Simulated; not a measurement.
# KScS2, PBE: a self-consistent calculation at fixed positions

Program: an electronic-structure code (development build), plane waves with its own PAW datasets. The cell is strained, with displaced atoms. It was generated, and needn't be a real material.

## Input

Lengths are in Å, energies in eV and positions fractional. Keys for the starting density, mixing and convergence are left out.

```yaml
crystal:
  lattice:
    - [3.810393, 0.001101, 0.001845]
    - [-1.904243, 3.303093, 0.00309]
    - [0.002871, -2.193622, 7.376354]
  atoms:
    - { symbol: K, position: [0.9488, 0.996632, 0.99886] }
    - { symbol: Sc, position: [0.465768, 0.975776, 0.534637] }
    - { symbol: S, position: [0.186927, 0.409033, 0.696851] }
    - { symbol: S, position: [0.789269, 0.501043, 0.310839] }
kpoints:
  mp_grid: { grid: [6, 6, 3], shift: [0.5, 0.0, 0.5] }
magnetization:
  spin_polarized: false
scf:
  occupations: { method: fermi_dirac }
  lower_state_search: "off"
hamiltonian:
  pseudopotentials: { kind: paw }
  xc: pbe
basis:
  ecutwfc: 420
```

## Result

- Free energy: -5484.3948 eV per cell, -1371.0987 eV per atom (its zero depends on the PAW datasets)
- Energy extrapolated to zero smearing: -5484.3947 eV per cell
- Valence electrons: 32
- k-points at the start of the run: 54
- Spin: not polarised

Electrons near each atom are the smooth valence density's integral over a sphere (radii in Å: K 1.40, Sc 1.40, S 1.32). The spheres may overlap, only waves up to 11 Å⁻¹ are summed, and the values aren't ionic charges.

| Atom | Electrons |
|---|---|
| K 1 | 7.88 |
| Sc 2 | 9.55 |
| S 3 | 5.49 |
| S 4 | 5.31 |

Long-wave Fourier components of the smooth valence density, as its integral over the cell times exp(-iG·r), in electrons:

| h k l | d, Å | Re | Im |
|---|---|---|---|
| 0 0 1 | 7.379 | -5.37 | 2.16 |
| 0 0 2 | 3.689 | 7.01 | -2.70 |
| 1 0 0 | 3.267 | 0.61 | 0.41 |
| 0 1 -1 | 3.266 | -0.39 | -2.19 |
| 1 -1 0 | 3.264 | -1.66 | 1.26 |
| 0 1 0 | 3.168 | 6.36 | -0.47 |
| 1 0 -1 | 3.162 | 5.13 | 3.82 |
| 1 -1 1 | 3.162 | 6.23 | 1.87 |
| 1 0 1 | 2.838 | 14.3 | 1.76 |
| 1 -1 -1 | 2.835 | 14.9 | 2.18 |
| 0 1 -2 | 2.834 | 13.9 | 4.76 |
| 0 1 1 | 2.651 | 1.30 | 1.12 |
| 1 -1 2 | 2.645 | 1.73 | 2.67 |
| 1 0 -2 | 2.644 | 1.37 | -1.86 |

This state isn't known to be the ground state.
